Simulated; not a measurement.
# Cu2P4Ho2, PBE: a self-consistent calculation at fixed positions

Program: an electronic-structure code (development build), plane waves with its own PAW datasets. The cell is strained, with displaced atoms. It was generated, and needn't be a real material.

## Input

Lengths are in Å, energies in eV and positions fractional. Keys for the starting density, mixing and convergence are left out.

```yaml
crystal:
  lattice:
    - [2.624972, 2.647896, 0.022632]
    - [2.627692, -2.6506, 0.012679]
    - [-0.064589, -0.018095, -9.601713]
  atoms:
    - { symbol: Cu, position: [0.242246, 0.258868, 0.493494], spin: 1.0 }
    - { symbol: Cu, position: [0.760022, 0.751874, 0.499288], spin: -1.0 }
    - { symbol: P, position: [0.245668, 0.256724, 0.991345] }
    - { symbol: P, position: [0.755237, 0.742399, 0.00388] }
    - { symbol: Ho, position: [0.252547, 0.75205, 0.761248], spin: 4.0 }
    - { symbol: Ho, position: [0.751318, 0.241694, 0.230241], spin: -4.0 }
    - { symbol: P, position: [0.251584, 0.742755, 0.332922] }
    - { symbol: P, position: [0.763665, 0.265645, 0.659916] }
kpoints:
  mp_grid: { grid: [5, 5, 2], shift: [0.0, 0.5, 0.0] }
magnetization:
  spin_polarized: true
scf:
  occupations: { method: fermi_dirac, width: 0.016 }
hamiltonian:
  pseudopotentials: { kind: paw }
  xc: pbe
basis:
  ecutwfc: 420
```

## Result

- Free energy: -38918.1650 eV per cell, -4864.7706 eV per atom (its zero depends on the PAW datasets)
- Energy extrapolated to zero smearing: -38918.1646 eV per cell
- Valence electrons: 100
- k-points at the start of the run: 26
- Spin: collinear
- Total spin moment of the cell: about 0.0 μB

Electrons near each atom are the smooth valence density's integral over a sphere (radii in Å: Cu 1.40, P 1.39, Ho 1.40). The spheres may overlap, only waves up to 11 Å⁻¹ are summed, and the values aren't ionic charges. The spin moments are the program's own, from other spheres that don't overlap.

| Atom | Electrons | Spin moment, μB |
|---|---|---|
| Cu 1 | 18.88 | 0.00 |
| Cu 2 | 18.88 | 0.00 |
| P 3 | 4.47 | 0.00 |
| P 4 | 4.47 | 0.01 |
| Ho 5 | 19.00 | 3.76 |
| Ho 6 | 19.00 | -3.76 |
| P 7 | 4.75 | -0.01 |
| P 8 | 4.76 | 0.01 |

Long-wave Fourier components of the smooth valence density, as its integral over the cell times exp(-iG·r), in electrons:

| h k l | d, Å | Re | Im |
|---|---|---|---|
| 0 0 1 | 9.601 | -28.6 | -0.70 |
| 0 0 2 | 4.801 | 3.61 | -0.21 |
| 0 1 0 | 3.732 | -0.32 | 0.05 |
| 1 0 0 | 3.728 | 2.02 | -0.02 |
| 1 0 -1 | 3.490 | -26.7 | 0.90 |
| 0 1 -1 | 3.487 | 26.5 | -0.08 |
| 0 1 1 | 3.470 | -24.9 | -1.39 |
| 1 0 1 | 3.461 | 23.2 | 0.51 |
| 0 0 3 | 3.200 | -30.0 | -2.23 |
| 1 0 -2 | 2.962 | -7.82 | 0.61 |
| 0 1 -2 | 2.956 | 5.37 | -0.23 |
| 0 1 2 | 2.937 | -8.32 | -0.47 |
| 1 0 2 | 2.927 | 11.2 | 0.31 |
| 1 -1 0 | 2.649 | 2.80 | 1.56 |

This state isn't known to be the ground state. An open f shell has many self-consistent states, and a run often ends in a higher one.
